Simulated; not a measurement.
# F2Ba2O2Pd, r2SCAN with spin-orbit coupling: a self-consistent calculation at fixed positions

Program: an electronic-structure code (development build), plane waves with its own PAW datasets. The cell is strained, with displaced atoms. It was generated, and needn't be a real material.

## Input

Lengths are in Å, energies in eV and positions fractional. Keys for the starting density, mixing and convergence are left out.

```yaml
crystal:
  lattice:
    - [0.025431, 4.083056, 0.049292]
    - [3.953968, 0.025431, -0.052163]
    - [2.078191, 1.970623, -6.982666]
  atoms:
    - { symbol: F, position: [0.753644, 0.244542, 0.497875] }
    - { symbol: F, position: [0.248415, 0.752249, 0.496322] }
    - { symbol: Ba, position: [0.347913, 0.371176, 0.269461] }
    - { symbol: Ba, position: [0.630943, 0.636508, 0.725144] }
    - { symbol: O, position: [0.501254, 0.997816, 0.00772] }
    - { symbol: O, position: [0.0034, 0.488251, 0.001526] }
    - { symbol: Pd, position: [0.006294, 0.021613, 0.995574], spin: 1, spin_axis: [0.27536, 0.26111, -0.9252] }
kpoints:
  mp_grid: { grid: [5, 5, 3], shift: [0.0, 0.0, 0.5] }
magnetization:
  noncollinear: true
  spin_orbit: true
scf:
  occupations: { method: fermi_dirac }
hamiltonian:
  pseudopotentials: { kind: paw_fr }
  xc: r2scan
basis:
  ecutwfc: 500
```

## Result

- Free energy: -21645.0113 eV per cell, -3092.1445 eV per atom (its zero depends on the PAW datasets)
- Energy extrapolated to zero smearing: -21644.9906 eV per cell
- Valence electrons: 64
- k-points at the start of the run: 75
- Spin: spinor wavefunctions, with every site's spin moment under 0.01 μB

Electrons near each atom are the smooth valence density's integral over a sphere (radii in Å: F 0.96, Ba 1.40, O 0.95, Pd 1.40). The spheres may overlap, only waves up to 11 Å⁻¹ are summed, and the values aren't ionic charges.

| Atom | Electrons |
|---|---|
| F 1 | 6.77 |
| F 2 | 6.77 |
| Ba 3 | 7.46 |
| Ba 4 | 7.44 |
| O 5 | 5.70 |
| O 6 | 5.76 |
| Pd 7 | 17.72 |

Long-wave Fourier components of the smooth valence density, as the integral over the cell of the density times exp(-iG·r), in electrons:

| h k l | d, Å | Re | Im |
|---|---|---|---|
| 0 0 1 | 6.978 | 12.2 | -0.18 |
| 1 0 0 | 3.944 | 7.32 | -1.07 |
| 1 0 1 | 3.892 | 6.36 | -0.59 |
| 0 1 1 | 3.829 | 6.75 | -1.90 |
| 0 1 0 | 3.777 | 6.92 | -1.97 |
| 0 0 2 | 3.489 | 26.0 | 0.30 |
| 1 0 -1 | 3.106 | 18.0 | -0.75 |
| 0 1 2 | 3.052 | 17.9 | -1.48 |
| 1 0 2 | 3.032 | 17.7 | 1.08 |
| 0 1 -1 | 2.974 | 16.6 | -2.19 |
| 1 1 1 | 2.858 | -2.26 | -1.52 |
| 1 -1 0 | 2.821 | -2.31 | 2.31 |
| 1 -1 -1 | 2.648 | 11.5 | 0.52 |
| 1 1 2 | 2.647 | 11.8 | -0.65 |

This state isn't known to be the ground state.
